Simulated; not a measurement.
# SrSiF3, PBE: a self-consistent calculation at fixed positions

Program: an electronic-structure code (development build), plane waves with its own PAW datasets. The cell is disordered. It was generated, and needn't be a real material.

## Input

Lengths are in Å, energies in eV and positions fractional. Keys for the starting density, mixing and convergence are left out.

```yaml
crystal:
  lattice:
    - [3.910817, -0.261492, 0.206103]
    - [-0.425242, 4.570462, -0.345842]
    - [-0.334911, 0.457948, 3.919715]
  atoms:
    - { symbol: Sr, position: [0.891452, 0.419686, 0.745187] }
    - { symbol: Si, position: [0.173165, 0.902432, 0.252831] }
    - { symbol: F, position: [0.688302, 0.901329, 0.479388] }
    - { symbol: F, position: [0.505672, 0.595705, 0.243212] }
    - { symbol: F, position: [0.700819, 0.883362, 0.996897] }
kpoints:
  mp_grid: { grid: [5, 4, 5], shift: [0.0, 0.5, 0.5] }
magnetization:
  spin_polarized: false
scf:
  occupations: { method: fermi_dirac }
  lower_state_search: "off"
hamiltonian:
  pseudopotentials: { kind: paw }
  xc: pbe
basis:
  ecutwfc: 420
```

## Result

- Free energy: -6600.5255 eV per cell, -1320.1051 eV per atom (its zero depends on the PAW datasets)
- Energy extrapolated to zero smearing: -6600.4838 eV per cell
- Valence electrons: 35
- k-points at the start of the run: 50
- Spin: not polarised

Electrons near each atom are the smooth valence density's integral over a sphere (radii in Å: Sr 1.40, Si 1.40, F 0.96). The spheres may overlap, only waves up to 11 Å⁻¹ are summed, and the values aren't ionic charges.

| Atom | Electrons |
|---|---|
| Sr 1 | 8.05 |
| Si 2 | 3.15 |
| F 3 | 6.79 |
| F 4 | 6.78 |
| F 5 | 6.80 |

Long-wave Fourier components of the smooth valence density, as its integral over the cell times exp(-iG·r), in electrons:

| h k l | d, Å | Re | Im |
|---|---|---|---|
| 0 1 0 | 4.538 | 0.61 | 9.44 |
| 0 0 1 | 3.954 | 0.08 | -2.46 |
| 1 0 0 | 3.871 | -4.71 | 13.8 |
| 1 -1 0 | 3.211 | 3.39 | 11.6 |
| 0 1 1 | 3.046 | 5.76 | -0.12 |
| 0 1 -1 | 2.921 | -6.32 | 1.19 |
| 1 0 -1 | 2.812 | 2.88 | -8.34 |
| 1 1 0 | 2.736 | -5.60 | -1.73 |
| 1 0 1 | 2.722 | -2.62 | 8.35 |
| 1 -1 -1 | 2.565 | -1.99 | 7.87 |
| 1 -1 1 | 2.426 | 4.36 | -7.63 |
| 0 2 0 | 2.269 | 5.44 | 7.29 |
| 1 1 1 | 2.253 | 0.45 | -4.76 |
| 1 1 -1 | 2.247 | -0.34 | 4.41 |

This state isn't known to be the ground state.
